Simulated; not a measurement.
# Mo2AlB2, PBE: a self-consistent calculation at fixed positions

Program: an electronic-structure code (development build), plane waves with its own PAW datasets. The cell is a crystal's, with a point defect. It was generated, and needn't be a real material.

## Input

Lengths are in Å, energies in eV and positions fractional. Keys for the starting density, mixing and convergence are left out.

```yaml
crystal:
  lattice:
    - [3.273609, -0.022562, 0.010857]
    - [1.685921, -7.127925, 0.044982]
    - [-0.010485, 0.017547, -3.12622]
  atoms:
    - { symbol: Mo, position: [0.124912, 0.809826, 0.823141] }
    - { symbol: Mo, position: [0.951703, 0.163958, 0.233736] }
    - { symbol: Al, position: [0.698932, 0.598483, 0.256051] }
    - { symbol: B, position: [0.482973, 0.066849, 0.718464] }
    - { symbol: B, position: [0.593661, 0.937042, 0.249918] }
kpoints:
  mp_grid: { grid: [6, 3, 6], shift: [0.0, 0.5, 0.0] }
magnetization:
  spin_polarized: false
scf:
  occupations: { method: fermi_dirac }
  lower_state_search: "off"
hamiltonian:
  pseudopotentials: { kind: paw }
  xc: pbe
basis:
  ecutwfc: 420
```

## Result

- Free energy: -10760.8986 eV per cell, -2152.1797 eV per atom (its zero depends on the PAW datasets)
- Energy extrapolated to zero smearing: -10760.8281 eV per cell
- Valence electrons: 37
- k-points at the start of the run: 56
- Spin: not polarised

Electrons near each atom are the smooth valence density's integral over a sphere (radii in Å: Mo 1.40, Al 1.40, B 1.15). The spheres may overlap, only waves up to 11 Å⁻¹ are summed, and the values aren't ionic charges.

| Atom | Electrons |
|---|---|
| Mo 1 | 12.84 |
| Mo 2 | 12.69 |
| Al 3 | 2.14 |
| B 4 | 3.13 |
| B 5 | 3.27 |

Long-wave Fourier components of the smooth valence density, as the integral over the cell of the density times exp(-iG·r), in electrons:

| h k l | d, Å | Re | Im |
|---|---|---|---|
| 0 1 0 | 7.116 | 13.9 | 2.15 |
| 0 2 0 | 3.558 | -8.16 | -2.69 |
| 1 1 0 | 3.200 | 10.6 | -1.94 |
| 1 0 0 | 3.180 | 10.6 | -2.17 |
| 0 0 1 | 3.126 | 4.14 | -1.32 |
| 0 1 -1 | 2.874 | 12.3 | 3.70 |
| 0 1 1 | 2.850 | -9.55 | 1.38 |
| 1 2 0 | 2.712 | -3.15 | 0.81 |
| 1 -1 0 | 2.677 | -2.30 | 0.63 |
| 0 3 0 | 2.372 | -10.2 | -2.94 |
| 0 2 -1 | 2.361 | 5.19 | 2.50 |
| 0 2 1 | 2.336 | -9.49 | 0.20 |
| 1 1 -1 | 2.246 | 8.07 | 0.08 |
| 1 0 -1 | 2.234 | -2.97 | 0.32 |

This state isn't known to be the ground state.
